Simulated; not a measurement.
# RuF3, PBE +U: a self-consistent calculation at fixed positions

Program: an electronic-structure code (development build), plane waves with its own PAW datasets. The cell is a known structure type with other elements put in, at an estimated volume. It was generated, and needn't be a real material.

## Input

Lengths are in Å, energies in eV and positions fractional. Keys for the starting density, mixing and convergence are left out.

```yaml
crystal:
  lattice:
    - [3.98377001, 0.0, 0.0]
    - [0.0, 3.98377001, 0.0]
    - [0.0, 0.0, 3.98377001]
  atoms:
    - { symbol: Ru, position: [0.0, 0.0, 0.0], spin: 5.0 }
    - { symbol: F, position: [0.5, 0.0, 0.0] }
    - { symbol: F, position: [0.0, 0.5, 0.0] }
    - { symbol: F, position: [0.0, 0.0, 0.5] }
kpoints:
  mp_grid: { grid: [5, 5, 5], shift: [0.0, 0.0, 0.0] }
magnetization:
  spin_polarized: true
scf:
  occupations: { method: fermi_dirac }
hamiltonian:
  pseudopotentials: { kind: paw }
  xc: pbe
  hubbard:
    projectors: all-electron-ortho-atomic
    sites: [{ species: Ru, l: d, u_eff: 1.91 }]
basis:
  ecutwfc: 420
```

## Result

- Free energy: -8300.0105 eV per cell, -2075.0026 eV per atom (its zero depends on the PAW datasets)
- Energy extrapolated to zero smearing: -8299.9832 eV per cell
- Valence electrons: 37
- k-points at the start of the run: 63 (the crystal's symmetry wasn't imposed)
- Spin: collinear
- Total spin moment of the cell: about 1.0 μB

Electrons near each atom are the smooth valence density's integral over a sphere (radii in Å: Ru 1.40, F 0.96). The spheres may overlap, only waves up to 11 Å⁻¹ are summed, and the values aren't ionic charges. The spin moments are the program's own, from other spheres that don't overlap.

| Atom | Electrons | Spin moment, μB |
|---|---|---|
| Ru 1 | 15.30 | 0.61 |
| F 2 | 6.74 | 0.06 |
| F 3 | 6.74 | 0.06 |
| F 4 | 6.74 | 0.06 |

Eigenvalues of the Hubbard occupation matrices (spin up; spin down):

- Ru 1 4d: 0.26 0.26 0.99 0.99 0.99; 0.25 0.25 0.43 0.89 0.89

Long-wave Fourier components of the smooth valence density, as its integral over the cell times exp(-iG·r), in electrons:

| h k l | d, Å | Re | Im |
|---|---|---|---|
| 0 0 1 | 3.984 | 17.6 | 0.00 |
| 0 1 0 | 3.984 | 17.6 | 0.00 |
| 1 0 0 | 3.984 | 17.6 | 0.00 |
| 0 1 1 | 2.817 | 3.70 | 0.00 |
| 0 1 -1 | 2.817 | 3.63 | 0.00 |
| 1 0 1 | 2.817 | 3.70 | 0.00 |
| 1 0 -1 | 2.817 | 3.63 | 0.00 |
| 1 1 0 | 2.817 | 3.70 | 0.00 |
| 1 -1 0 | 2.817 | 3.63 | 0.00 |
| 1 1 1 | 2.300 | -6.40 | 0.00 |
| 1 1 -1 | 2.300 | -6.44 | 0.00 |
| 1 -1 1 | 2.300 | -6.44 | 0.00 |
| 1 -1 -1 | 2.300 | -6.44 | 0.00 |
| 0 0 2 | 1.992 | 17.6 | 0.00 |

This state isn't known to be the ground state.
